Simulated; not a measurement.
# FeRh, a composed functional: a self-consistent calculation at fixed positions

Program: an electronic-structure code (development build), plane waves with its own PAW datasets. The cell is a known structure type with other elements put in, then strained and with its atoms displaced. It was generated, and needn't be a real material.

## Input

Lengths are in Å, energies in eV and positions fractional. Keys for the starting density, mixing and convergence are left out.

```yaml
crystal:
  lattice:
    - [2.599502, 0.068468, -0.043511]
    - [0.068468, 2.659729, 0.037072]
    - [-0.06153, 0.052425, 3.917654]
  atoms:
    - { symbol: Fe, position: [0.985732, 0.065086, 0.989872], spin: -4.0 }
    - { symbol: Rh, position: [0.442391, 0.499408, 0.458634], spin: 1.0 }
kpoints:
  mp_grid: { grid: [7, 7, 5], shift: [0.0, 0.0, 0.5] }
magnetization:
  spin_polarized: true
scf:
  occupations: { method: fermi_dirac, width: 0.0198 }
hamiltonian:
  pseudopotentials: { kind: paw }
  xc: { exchange: { slater: 0.19, pbe: 0.81 }, correlation: pbe }
basis:
  ecutwfc: 420
```

## Result

- Free energy: -10833.1951 eV per cell, -5416.5976 eV per atom (its zero depends on the PAW datasets)
- Energy extrapolated to zero smearing: -10833.1925 eV per cell
- Valence electrons: 33
- k-points at the start of the run: 123
- Spin: collinear
- Total spin moment of the cell: about -2.7 μB

Electrons near each atom are the smooth valence density's integral over a sphere (radii in Å: Fe 1.40, Rh 1.40). The spheres may overlap, only waves up to 11 Å⁻¹ are summed, and the values aren't ionic charges. The spin moments are the program's own, from other spheres that don't overlap.

| Atom | Electrons | Spin moment, μB |
|---|---|---|
| Fe 1 | 15.71 | -2.57 |
| Rh 2 | 16.42 | -0.16 |

Long-wave Fourier components of the smooth valence density, as the integral over the cell of the density times exp(-iG·r), in electrons:

| h k l | d, Å | Re | Im |
|---|---|---|---|
| 0 0 1 | 3.915 | 0.55 | -2.48 |
| 0 1 0 | 2.656 | 0.14 | -4.25 |
| 1 0 0 | 2.596 | 1.63 | -2.38 |
| 0 1 1 | 2.228 | 16.1 | -1.11 |
| 1 0 -1 | 2.198 | 16.6 | 1.01 |
| 0 1 -1 | 2.169 | 15.2 | -5.99 |
| 1 0 1 | 2.131 | 14.6 | 5.58 |
| 0 0 2 | 1.957 | 13.7 | 4.21 |
| 1 1 0 | 1.907 | 13.3 | -0.30 |
| 1 -1 0 | 1.809 | 11.9 | 5.56 |
| 1 1 -1 | 1.718 | 1.51 | -3.19 |
| 1 1 1 | 1.712 | 2.72 | -4.75 |
| 1 -1 -1 | 1.670 | 1.42 | 2.41 |
| 1 -1 1 | 1.616 | 1.89 | 0.90 |

This state isn't known to be the ground state.
